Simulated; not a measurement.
# Fe2O4Ag2, PBE with spin-orbit coupling: a self-consistent calculation at fixed positions

Program: an electronic-structure code (development build), plane waves with its own PAW datasets. The cell is strained, with displaced atoms. It was generated, and needn't be a real material.

## Input

Lengths are in Å, energies in eV and positions fractional. Keys for the starting density, mixing and convergence are left out.

```yaml
crystal:
  lattice:
    - [1.549716, 2.694035, -0.056669]
    - [-1.561134, 2.700628, -0.00387]
    - [-0.215348, -0.142556, 12.408587]
  atoms:
    - { symbol: Fe, position: [0.005647, 0.985636, 0.000753], spin: 4, spin_axis: [-0.01735, -0.01149, 0.99978] }
    - { symbol: Fe, position: [0.993459, 0.998731, 0.498649], spin: -4, spin_axis: [-0.01735, -0.01149, 0.99978] }
    - { symbol: O, position: [0.324718, 0.354439, 0.085698] }
    - { symbol: O, position: [0.659514, 0.659949, 0.583185] }
    - { symbol: O, position: [0.332163, 0.32098, 0.416864] }
    - { symbol: O, position: [0.681168, 0.660514, 0.924141] }
    - { symbol: Ag, position: [0.31312, 0.346071, 0.244478] }
    - { symbol: Ag, position: [0.67962, 0.64947, 0.757959] }
kpoints:
  mp_grid: { grid: [7, 7, 2], shift: [0.0, 0.5, 0.0] }
magnetization:
  noncollinear: true
  spin_orbit: true
scf:
  occupations: { method: fermi_dirac }
hamiltonian:
  pseudopotentials: { kind: paw_fr }
  xc: pbe
basis:
  ecutwfc: 420
```

## Result

- Free energy: -26413.0561 eV per cell, -3301.6320 eV per atom (its zero depends on the PAW datasets)
- Energy extrapolated to zero smearing: -26412.9769 eV per cell
- Valence electrons: 94
- k-points at the start of the run: 98
- Spin: spinor wavefunctions
- Total spin moment of the cell: about (-0.1, -0.1, -0.1) μB

Electrons near each atom are the smooth valence density's integral over a sphere (radii in Å: Fe 1.40, O 0.95, Ag 1.40). The spheres may overlap, only waves up to 11 Å⁻¹ are summed, and the values aren't ionic charges. The spin moments are the program's own, under a smooth weight round each atom that overlaps its neighbours', so an atom can show some of a neighbour's spin and they needn't add up to the total.

| Atom | Electrons | Spin moment (x, y, z), μB |
|---|---|---|
| Fe 1 | 15.70 | 1.35, 0.20, 3.38 |
| Fe 2 | 15.57 | -1.42, -0.28, -3.42 |
| O 3 | 5.69 | 0.20, 0.03, 0.49 |
| O 4 | 5.62 | -0.21, -0.04, -0.51 |
| O 5 | 5.64 | -0.22, -0.04, -0.53 |
| O 6 | 5.69 | 0.22, 0.03, 0.55 |
| Ag 7 | 18.16 | 0.00, 0.00, 0.01 |
| Ag 8 | 18.05 | 0.00, 0.00, 0.01 |

Long-wave Fourier components of the smooth valence density, as its integral over the cell times exp(-iG·r), in electrons:

| h k l | d, Å | Re | Im |
|---|---|---|---|
| 0 0 1 | 12.401 | 1.64 | -0.54 |
| 0 0 2 | 6.200 | 6.48 | 0.24 |
| 0 0 3 | 4.134 | -3.33 | -0.47 |
| 0 0 4 | 3.100 | 39.8 | -0.12 |
| 0 1 0 | 2.700 | -1.11 | 0.84 |
| 1 1 0 | 2.697 | 1.13 | 0.56 |
| 1 0 0 | 2.688 | 3.76 | -0.19 |
| 1 0 -1 | 2.650 | 28.0 | 0.17 |
| 0 1 1 | 2.648 | -26.6 | 1.17 |
| 1 1 -1 | 2.648 | -27.0 | -0.45 |
| 0 1 -1 | 2.628 | 23.9 | 1.82 |
| 1 1 1 | 2.623 | 25.9 | 1.06 |
| 1 0 1 | 2.605 | -27.2 | -0.91 |
| 1 0 -2 | 2.504 | 26.9 | 0.35 |

This state isn't known to be the ground state.
